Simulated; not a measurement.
# S6P2Bi2, PBE: a self-consistent calculation at fixed positions

Program: an electronic-structure code (development build), plane waves with its own PAW datasets. The cell is a known structure type with other elements put in, at an estimated volume. It was generated, and needn't be a real material.

## Input

Lengths are in Å, energies in eV and positions fractional. Keys for the starting density, mixing and convergence are left out.

```yaml
crystal:
  lattice:
    - [6.307485, 0.0, 0.0]
    - [-3.07728, 5.517436, 0.0]
    - [-1.944203, -1.974812, 6.633655]
  atoms:
    - { symbol: S, position: [0.0761, 0.3345, 0.1901] }
    - { symbol: S, position: [0.9239, 0.6655, 0.8099] }
    - { symbol: S, position: [0.2883, 0.2543, 0.7368] }
    - { symbol: S, position: [0.7117, 0.7457, 0.2632] }
    - { symbol: S, position: [0.5024, 0.1401, 0.2804] }
    - { symbol: S, position: [0.4976, 0.8599, 0.7196] }
    - { symbol: P, position: [0.4546, 0.4375, 0.3312] }
    - { symbol: P, position: [0.5454, 0.5625, 0.6688] }
    - { symbol: Bi, position: [0.8822, 0.2511, 0.661] }
    - { symbol: Bi, position: [0.1178, 0.7489, 0.339] }
kpoints:
  mp_grid: { grid: [4, 4, 3], shift: [0.0, 0.5, 0.5] }
magnetization:
  spin_polarized: false
scf:
  occupations: { method: fermi_dirac }
  lower_state_search: "off"
hamiltonian:
  pseudopotentials: { kind: paw }
  xc: pbe
basis:
  ecutwfc: 420
```

## Result

- Free energy: -31715.9866 eV per cell, -3171.5987 eV per atom (its zero depends on the PAW datasets)
- Energy extrapolated to zero smearing: -31715.9072 eV per cell
- Valence electrons: 76
- k-points at the start of the run: 24
- Spin: not polarised

Electrons near each atom are the smooth valence density's integral over a sphere (radii in Å: S 1.32, P 1.39, Bi 1.40). The spheres may overlap, only waves up to 11 Å⁻¹ are summed, and the values aren't ionic charges.

| Atom | Electrons |
|---|---|
| S 1 | 5.44 |
| S 2 | 5.44 |
| S 3 | 5.50 |
| S 4 | 5.50 |
| S 5 | 5.45 |
| S 6 | 5.45 |
| P 7 | 5.39 |
| P 8 | 5.39 |
| Bi 9 | 12.84 |
| Bi 10 | 12.84 |

Long-wave Fourier components of the smooth valence density, as its integral over the cell times exp(-iG·r), in electrons:

| h k l | d, Å | Re | Im |
|---|---|---|---|
| 0 0 1 | 6.634 | -16.4 | 0.00 |
| 1 -1 0 | 5.415 | -6.52 | 0.00 |
| 0 1 0 | 5.288 | -5.64 | 0.00 |
| 1 0 0 | 5.113 | 7.48 | 0.00 |
| 1 0 -1 | 5.062 | 8.69 | 0.00 |
| 0 1 -1 | 4.867 | -11.7 | 0.00 |
| 1 -1 -1 | 4.421 | 15.7 | 0.00 |
| 1 -1 1 | 4.000 | -5.12 | 0.00 |
| 0 1 1 | 3.658 | 10.6 | 0.00 |
| 1 0 1 | 3.473 | -9.50 | 0.00 |
| 1 0 -2 | 3.425 | -9.08 | 0.00 |
| 0 0 2 | 3.317 | -25.5 | 0.00 |
| 0 1 -2 | 3.260 | 17.5 | 0.00 |
| 1 1 -1 | 3.187 | -20.7 | 0.00 |

This state isn't known to be the ground state.
